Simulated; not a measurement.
# Ca2B4Rh4, PBE: a self-consistent calculation at fixed positions

Program: an electronic-structure code (development build), plane waves with its own PAW datasets. The cell is strained, with displaced atoms. It was generated, and needn't be a real material.

## Input

Lengths are in Å, energies in eV and positions fractional. Keys for the starting density, mixing and convergence are left out.

```yaml
crystal:
  lattice:
    - [-0.001153, 4.54705, 2.843962]
    - [0.019007, -4.579432, 2.895265]
    - [5.238153, 0.00462, -2.853379]
  atoms:
    - { symbol: Ca, position: [0.970461, 0.963691, 0.992748] }
    - { symbol: Ca, position: [0.745317, 0.227881, 0.487202] }
    - { symbol: B, position: [0.35173, 0.672684, 0.036242] }
    - { symbol: B, position: [0.730826, 0.380494, 0.030955] }
    - { symbol: B, position: [0.449713, 0.613235, 0.513909] }
    - { symbol: B, position: [0.112483, 0.91687, 0.525149] }
    - { symbol: Rh, position: [0.29824, 0.381279, 0.747247] }
    - { symbol: Rh, position: [0.650357, 0.629505, 0.232345] }
    - { symbol: Rh, position: [0.382226, 0.878606, 0.746337] }
    - { symbol: Rh, position: [0.133328, 0.619262, 0.227212] }
kpoints:
  mp_grid: { grid: [4, 4, 4], shift: [0.5, 0.0, 0.5] }
magnetization:
  spin_polarized: false
scf:
  occupations: { method: fermi_dirac }
  lower_state_search: "off"
hamiltonian:
  pseudopotentials: { kind: paw }
  xc: pbe
basis:
  ecutwfc: 420
```

## Result

- Free energy: -29870.4874 eV per cell, -2987.0487 eV per atom (its zero depends on the PAW datasets)
- Energy extrapolated to zero smearing: -29870.4451 eV per cell
- Valence electrons: 100
- k-points at the start of the run: 32
- Spin: not polarised

Electrons near each atom are the smooth valence density's integral over a sphere (radii in Å: Ca 1.40, B 1.15, Rh 1.40). The spheres may overlap, only waves up to 11 Å⁻¹ are summed, and the values aren't ionic charges.

| Atom | Electrons |
|---|---|
| Ca 1 | 8.55 |
| Ca 2 | 8.58 |
| B 3 | 3.96 |
| B 4 | 3.58 |
| B 5 | 3.07 |
| B 6 | 3.35 |
| Rh 7 | 16.85 |
| Rh 8 | 17.14 |
| Rh 9 | 16.97 |
| Rh 10 | 17.28 |

Long-wave Fourier components of the smooth valence density, as its integral over the cell times exp(-iG·r), in electrons:

| h k l | d, Å | Re | Im |
|---|---|---|---|
| 0 0 1 | 5.247 | 3.04 | -0.40 |
| 1 -1 0 | 4.563 | -2.22 | 7.16 |
| 0 1 0 | 4.440 | -13.6 | 16.5 |
| 0 1 -1 | 4.414 | -17.1 | -10.6 |
| 1 0 0 | 4.395 | -7.86 | -14.2 |
| 1 0 -1 | 4.386 | -16.8 | 11.1 |
| 1 -1 -1 | 3.451 | 15.5 | -0.53 |
| 1 -1 1 | 3.436 | 2.53 | -1.08 |
| 1 1 -1 | 2.869 | -1.58 | 5.15 |
| 0 1 1 | 2.854 | 14.5 | 22.1 |
| 1 0 1 | 2.838 | 23.3 | -13.6 |
| 0 1 -2 | 2.833 | 13.7 | -21.0 |
| 1 0 -2 | 2.830 | 16.1 | 20.5 |
| 0 0 2 | 2.623 | -23.1 | -5.90 |

This state isn't known to be the ground state.
